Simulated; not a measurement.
# Se2Cu2, PBEsol +U with spin-orbit coupling: a self-consistent calculation at fixed positions

Program: an electronic-structure code (development build), plane waves with its own PAW datasets. The cell is a known structure type with other elements put in, at an estimated volume. It was generated, and needn't be a real material.

## Input

Lengths are in Å, energies in eV and positions fractional. Keys for the starting density, mixing and convergence are left out.

```yaml
crystal:
  lattice:
    - [1.819821, 3.15202, 0.0]
    - [-1.819821, 3.15202, 0.0]
    - [0.0, 0.0, 5.514307]
  atoms:
    - { symbol: Se, position: [0.3333, 0.3334, 0.25] }
    - { symbol: Se, position: [0.6666, 0.6667, 0.75] }
    - { symbol: Cu, position: [0.0, 0.0, 0.0], spin: 1, spin_axis: [0.0, 0.0, 1.0] }
    - { symbol: Cu, position: [0.0, 0.0, 0.5], spin: 1, spin_axis: [0.0, 0.0, 1.0] }
kpoints:
  mp_grid: { grid: [6, 6, 3], shift: [0.0, 0.0, 0.0] }
magnetization:
  noncollinear: true
  spin_orbit: true
scf:
  occupations: { method: fermi_dirac }
hamiltonian:
  pseudopotentials: { kind: paw_fr }
  xc: pbesol
  hubbard:
    projectors: all-electron-ortho-atomic
    sites: [{ species: Cu, l: d, u: 6.89, j: 0.84 }]
basis:
  ecutwfc: 420
```

## Result

- Free energy: -24025.7432 eV per cell, -6006.4358 eV per atom (its zero depends on the PAW datasets)
- Energy extrapolated to zero smearing: -24025.7087 eV per cell
- Valence electrons: 70
- k-points at the start of the run: 42
- Spin: spinor wavefunctions, with every site's spin moment under 0.01 μB

Electrons near each atom are the smooth valence density's integral over a sphere (radii in Å: Se 1.40, Cu 1.40). The spheres may overlap, only waves up to 11 Å⁻¹ are summed, and the values aren't ionic charges.

| Atom | Electrons |
|---|---|
| Se 1 | 15.06 |
| Se 2 | 15.06 |
| Cu 3 | 18.75 |
| Cu 4 | 18.75 |

Eigenvalues of the Hubbard occupation matrices (spin and orbital together):

- Cu 3 3d: 0.96 0.96 0.96 0.96 0.99 0.99 0.99 0.99 0.99 0.99
- Cu 4 3d: 0.96 0.96 0.96 0.96 0.99 0.99 0.99 0.99 0.99 0.99

Long-wave Fourier components of the smooth valence density, as its integral over the cell times exp(-iG·r), in electrons:

| h k l | d, Å | Re | Im |
|---|---|---|---|
| 0 1 0 | 3.152 | 18.6 | 0.00 |
| 1 0 0 | 3.152 | 18.6 | 0.00 |
| 1 1 0 | 3.152 | 18.6 | 0.00 |
| 0 0 2 | 2.757 | 7.54 | 0.00 |
| 0 1 1 | 2.736 | -17.6 | 0.01 |
| 0 1 -1 | 2.736 | 17.6 | -0.01 |
| 1 0 1 | 2.736 | -17.6 | -0.01 |
| 1 0 -1 | 2.736 | 17.6 | 0.01 |
| 1 1 1 | 2.736 | 17.6 | 0.00 |
| 1 1 -1 | 2.736 | -17.6 | 0.00 |
| 0 1 2 | 2.075 | 31.5 | 0.00 |
| 0 1 -2 | 2.075 | 31.5 | 0.00 |
| 1 0 2 | 2.075 | 31.5 | 0.00 |
| 1 0 -2 | 2.075 | 31.5 | 0.00 |

This state isn't known to be the ground state.
